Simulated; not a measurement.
# Sr2Ir4, PBE: a self-consistent calculation at fixed positions

Program: an electronic-structure code (development build), plane waves with its own PAW datasets. The cell is strained, with displaced atoms. It was generated, and needn't be a real material.

## Input

Lengths are in Å, energies in eV and positions fractional. Keys for the starting density, mixing and convergence are left out.

```yaml
crystal:
  lattice:
    - [0.003602, 3.902886, 3.9193]
    - [3.896254, 0.000544, 3.922359]
    - [3.901365, 3.911056, -0.004567]
  atoms:
    - { symbol: Sr, position: [0.983775, 0.984823, 0.94695] }
    - { symbol: Sr, position: [0.268646, 0.233641, 0.28269] }
    - { symbol: Ir, position: [0.532957, 0.626483, 0.622251] }
    - { symbol: Ir, position: [0.116555, 0.681369, 0.581151] }
    - { symbol: Ir, position: [0.70757, 0.587302, 0.074996] }
    - { symbol: Ir, position: [0.63004, 0.069726, 0.604984] }
kpoints:
  mp_grid: { grid: [4, 4, 4], shift: [0.0, 0.5, 0.5] }
magnetization:
  spin_polarized: false
scf:
  occupations: { method: fermi_dirac }
  lower_state_search: "off"
hamiltonian:
  pseudopotentials: { kind: paw }
  xc: pbe
basis:
  ecutwfc: 420
```

## Result

- Free energy: -54828.8463 eV per cell, -9138.1410 eV per atom (its zero depends on the PAW datasets)
- Energy extrapolated to zero smearing: -54828.7736 eV per cell
- Valence electrons: 88
- k-points at the start of the run: 32
- Spin: not polarised

Electrons near each atom are the smooth valence density's integral over a sphere (radii in Å: Sr 1.40, Ir 1.40). The spheres may overlap, only waves up to 11 Å⁻¹ are summed, and the values aren't ionic charges.

| Atom | Electrons |
|---|---|
| Sr 1 | 8.29 |
| Sr 2 | 8.27 |
| Ir 3 | 16.15 |
| Ir 4 | 16.31 |
| Ir 5 | 15.93 |
| Ir 6 | 16.03 |

Long-wave Fourier components of the smooth valence density, as its integral over the cell times exp(-iG·r), in electrons:

| h k l | d, Å | Re | Im |
|---|---|---|---|
| 0 0 1 | 4.521 | -14.7 | 13.3 |
| 1 1 1 | 4.513 | -13.3 | -8.29 |
| 0 1 0 | 4.513 | -6.64 | 16.7 |
| 1 0 0 | 4.508 | -9.76 | 10.3 |
| 1 1 0 | 3.923 | 2.90 | 2.52 |
| 1 0 1 | 3.907 | 6.38 | 5.74 |
| 0 1 1 | 3.897 | -13.4 | 0.03 |
| 0 1 -1 | 2.771 | 6.37 | -6.65 |
| 2 1 1 | 2.765 | 10.9 | -8.23 |
| 1 0 -1 | 2.765 | 9.80 | 11.6 |
| 1 2 1 | 2.764 | 10.5 | -10.5 |
| 1 1 2 | 2.762 | 6.76 | 0.15 |
| 1 -1 0 | 2.756 | 5.45 | -2.23 |
| 1 1 -1 | 2.365 | 5.79 | -20.9 |

This state isn't known to be the ground state.
